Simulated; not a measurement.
# La2B4C4, r2SCAN: a self-consistent calculation at fixed positions

Program: an electronic-structure code (development build), plane waves with its own PAW datasets. The cell is a known structure type with other elements put in, at an estimated volume. It was generated, and needn't be a real material.

## Input

Lengths are in Å, energies in eV and positions fractional. Keys for the starting density, mixing and convergence are left out.

```yaml
crystal:
  lattice:
    - [5.658885, 0.0, 0.0]
    - [0.0, 5.658885, 0.0]
    - [0.0, 0.0, 3.665854]
  atoms:
    - { symbol: La, position: [0.0, 0.0, 0.0] }
    - { symbol: La, position: [0.5, 0.5, 0.0] }
    - { symbol: B, position: [0.3629, 0.8629, 0.5] }
    - { symbol: B, position: [0.1371, 0.3629, 0.5] }
    - { symbol: B, position: [0.6371, 0.1371, 0.5] }
    - { symbol: B, position: [0.8629, 0.6371, 0.5] }
    - { symbol: C, position: [0.1618, 0.6618, 0.5] }
    - { symbol: C, position: [0.3382, 0.1618, 0.5] }
    - { symbol: C, position: [0.8382, 0.3382, 0.5] }
    - { symbol: C, position: [0.6618, 0.8382, 0.5] }
kpoints:
  mp_grid: { grid: [3, 3, 5], shift: [0.5, 0.5, 0.5] }
magnetization:
  spin_polarized: false
scf:
  occupations: { method: fermi_dirac }
  lower_state_search: "off"
hamiltonian:
  pseudopotentials: { kind: paw }
  xc: r2scan
basis:
  ecutwfc: 500
```

## Result

- Free energy: -14166.2555 eV per cell, -1416.6255 eV per atom (its zero depends on the PAW datasets)
- Energy extrapolated to zero smearing: -14166.2160 eV per cell
- Valence electrons: 50
- k-points at the start of the run: 9
- Spin: not polarised

Electrons near each atom are the smooth valence density's integral over a sphere (radii in Å: La 1.40, B 1.15, C 1.06). The spheres may overlap, only waves up to 11 Å⁻¹ are summed, and the values aren't ionic charges.

| Atom | Electrons |
|---|---|
| La 1 | 8.30 |
| La 2 | 8.30 |
| B 3 | 3.38 |
| B 4 | 3.38 |
| B 5 | 3.38 |
| B 6 | 3.38 |
| C 7 | 4.09 |
| C 8 | 4.09 |
| C 9 | 4.09 |
| C 10 | 4.09 |

Long-wave Fourier components of the smooth valence density, as its integral over the cell times exp(-iG·r), in electrons:

| h k l | d, Å | Re | Im |
|---|---|---|---|
| 1 1 0 | 4.001 | 5.33 | 0.00 |
| 1 -1 0 | 4.001 | 5.33 | 0.00 |
| 0 0 1 | 3.666 | -7.48 | 0.00 |
| 0 2 0 | 2.829 | 2.15 | 0.00 |
| 2 0 0 | 2.829 | 2.15 | 0.00 |
| 1 1 1 | 2.703 | 10.8 | 0.00 |
| 1 1 -1 | 2.703 | 10.8 | 0.00 |
| 1 -1 1 | 2.703 | 10.8 | 0.00 |
| 1 -1 -1 | 2.703 | 10.8 | 0.00 |
| 1 2 0 | 2.531 | -3.04 | 0.00 |
| 1 -2 0 | 2.531 | 3.04 | 0.00 |
| 2 1 0 | 2.531 | 3.04 | 0.00 |
| 2 -1 0 | 2.531 | -3.04 | 0.00 |
| 0 2 1 | 2.240 | 7.58 | 0.00 |

This state isn't known to be the ground state.
